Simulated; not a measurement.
# S2O10Cr2, a composed functional: a self-consistent calculation at fixed positions

Program: an electronic-structure code (development build), plane waves with its own PAW datasets. The cell is a known structure type with other elements put in, at an estimated volume. It was generated, and needn't be a real material.

## Input

Lengths are in Å, energies in eV and positions fractional. Keys for the starting density, mixing and convergence are left out.

```yaml
crystal:
  lattice:
    - [6.29854028, 0.0, 0.0]
    - [0.0, 6.29854028, 0.0]
    - [0.0, 0.0, 4.12558949]
  atoms:
    - { symbol: S, position: [0.0, 0.0, 0.5] }
    - { symbol: S, position: [0.5, 0.5, 0.5] }
    - { symbol: O, position: [0.538, 0.683, 0.285] }
    - { symbol: O, position: [0.817, 0.038, 0.285] }
    - { symbol: O, position: [0.462, 0.317, 0.285] }
    - { symbol: O, position: [0.183, 0.962, 0.285] }
    - { symbol: O, position: [0.962, 0.817, 0.715] }
    - { symbol: O, position: [0.683, 0.462, 0.715] }
    - { symbol: O, position: [0.038, 0.183, 0.715] }
    - { symbol: O, position: [0.317, 0.538, 0.715] }
    - { symbol: Cr, position: [0.0, 0.5, 0.6176] }
    - { symbol: Cr, position: [0.5, 0.0, 0.3824] }
    - { symbol: O, position: [0.0, 0.5, 0.22] }
    - { symbol: O, position: [0.5, 0.0, 0.78] }
kpoints:
  mp_grid: { grid: [3, 3, 4], shift: [0.0, 0.0, 0.5] }
magnetization:
  spin_polarized: false
scf:
  occupations: { method: fermi_dirac }
  lower_state_search: "off"
hamiltonian:
  pseudopotentials: { kind: paw }
  xc: { exchange: { rpw86: 0.84, rpbe: 0.16 }, correlation: lyp }
basis:
  ecutwfc: 420
```

## Result

- Free energy: -14354.5295 eV per cell, -1025.3235 eV per atom (its zero depends on the PAW datasets)
- Energy extrapolated to zero smearing: -14354.3428 eV per cell
- Valence electrons: 100
- k-points at the start of the run: 6
- Spin: not polarised

Electrons near each atom are the smooth valence density's integral over a sphere (radii in Å: S 1.32, O 0.95, Cr 1.40). The spheres may overlap, only waves up to 11 Å⁻¹ are summed, and the values aren't ionic charges.

| Atom | Electrons |
|---|---|
| S 1 | 10.18 |
| S 2 | 10.18 |
| O 3 | 5.96 |
| O 4 | 5.96 |
| O 5 | 5.96 |
| O 6 | 5.96 |
| O 7 | 5.96 |
| O 8 | 5.96 |
| O 9 | 5.96 |
| O 10 | 5.96 |
| Cr 11 | 14.22 |
| Cr 12 | 14.22 |
| O 13 | 5.59 |
| O 14 | 5.59 |

Long-wave Fourier components of the smooth valence density, as its integral over the cell times exp(-iG·r), in electrons:

| h k l | d, Å | Re | Im |
|---|---|---|---|
| 1 1 0 | 4.454 | -8.54 | 0.00 |
| 1 -1 0 | 4.454 | -8.54 | 0.00 |
| 0 0 1 | 4.126 | -29.8 | 0.00 |
| 0 1 1 | 3.451 | 0.00 | -14.5 |
| 0 1 -1 | 3.451 | 0.00 | 14.5 |
| 1 0 1 | 3.451 | 0.00 | 14.5 |
| 1 0 -1 | 3.451 | 0.00 | -14.5 |
| 0 2 0 | 3.149 | 36.6 | 0.00 |
| 2 0 0 | 3.149 | 36.6 | 0.00 |
| 1 1 1 | 3.027 | 4.66 | 0.00 |
| 1 1 -1 | 3.027 | 4.66 | 0.00 |
| 1 -1 1 | 3.027 | 4.66 | 0.00 |
| 1 -1 -1 | 3.027 | 4.66 | 0.00 |
| 0 2 1 | 2.503 | -14.6 | 0.00 |

This state isn't known to be the ground state.
